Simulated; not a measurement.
# HfLi2F6I2O2Cl2, r2SCAN: a self-consistent calculation at fixed positions

Program: an electronic-structure code (development build), plane waves with its own PAW datasets. The cell is a stack of two films. It was generated, and needn't be a real material.

## Input

Lengths are in Å, energies in eV and positions fractional. Keys for the starting density, mixing and convergence are left out.

```yaml
crystal:
  lattice:
    - [4.376909, 0.004836, 0.136694]
    - [-0.00927, -8.516965, -0.09005]
    - [0.204191, 0.070171, 6.514481]
  atoms:
    - { symbol: Hf, position: [0.322434, 0.488898, 0.222122] }
    - { symbol: Li, position: [0.793112, 0.133615, 0.220144] }
    - { symbol: Li, position: [0.80791, 0.820131, 0.203594] }
    - { symbol: F, position: [0.597296, 0.293384, 0.358165] }
    - { symbol: F, position: [0.540257, 0.645851, 0.355711] }
    - { symbol: F, position: [0.583203, 0.978578, 0.360346] }
    - { symbol: F, position: [0.03798, 0.96959, 0.070164] }
    - { symbol: F, position: [0.058388, 0.314764, 0.054923] }
    - { symbol: F, position: [0.077858, 0.656604, 0.095383] }
    - { symbol: I, position: [0.827452, 0.138954, 0.613835] }
    - { symbol: I, position: [0.330257, 0.908512, 0.852008] }
    - { symbol: O, position: [0.844574, 0.994617, 0.875666] }
    - { symbol: O, position: [0.342646, 0.049018, 0.592396] }
    - { symbol: Cl, position: [0.851428, 0.366304, 0.832379] }
    - { symbol: Cl, position: [0.276996, 0.681429, 0.595365] }
kpoints:
  mp_grid: { grid: [4, 2, 3], shift: [0.5, 0.5, 0.0] }
magnetization:
  spin_polarized: false
scf:
  occupations: { method: fermi_dirac }
  lower_state_search: "off"
hamiltonian:
  pseudopotentials: { kind: paw }
  xc: r2scan
basis:
  ecutwfc: 500
```

## Result

- Free energy: -39350.4819 eV per cell, -2623.3655 eV per atom (its zero depends on the PAW datasets)
- Energy extrapolated to zero smearing: -39350.3942 eV per cell
- Valence electrons: 134
- k-points at the start of the run: 12
- Spin: not polarised

Electrons near each atom are the smooth valence density's integral over a sphere (radii in Å: Hf 1.40, Li 1.40, F 0.96, I 1.40, O 0.95, Cl 1.28). The spheres may overlap, only waves up to 11 Å⁻¹ are summed, and the values aren't ionic charges.

| Atom | Electrons |
|---|---|
| Hf 1 | 24.04 |
| Li 2 | 3.86 |
| Li 3 | 3.61 |
| F 4 | 6.74 |
| F 5 | 6.87 |
| F 6 | 6.76 |
| F 7 | 6.93 |
| F 8 | 6.81 |
| F 9 | 6.76 |
| I 10 | 15.05 |
| I 11 | 15.26 |
| O 12 | 5.66 |
| O 13 | 5.57 |
| Cl 14 | 6.42 |
| Cl 15 | 6.33 |

Long-wave Fourier components of the smooth valence density, as its integral over the cell times exp(-iG·r), in electrons:

| h k l | d, Å | Re | Im |
|---|---|---|---|
| 0 1 0 | 8.515 | 7.23 | -4.77 |
| 0 0 1 | 6.504 | 5.24 | -14.8 |
| 0 1 -1 | 5.223 | -6.27 | -27.8 |
| 0 1 1 | 5.117 | -1.04 | 43.4 |
| 1 0 0 | 4.370 | -5.04 | -13.7 |
| 0 2 0 | 4.258 | 25.4 | -0.14 |
| 1 -1 0 | 3.890 | -13.4 | 28.1 |
| 1 1 0 | 3.886 | 27.1 | 11.2 |
| 1 0 1 | 3.737 | 12.2 | -1.29 |
| 0 2 -1 | 3.598 | 9.95 | 34.7 |
| 0 2 1 | 3.528 | 8.03 | 14.2 |
| 1 0 -1 | 3.527 | 31.3 | -27.8 |
| 1 -1 1 | 3.439 | 19.6 | -25.8 |
| 1 1 1 | 3.406 | 25.8 | -0.81 |

This state isn't known to be the ground state.
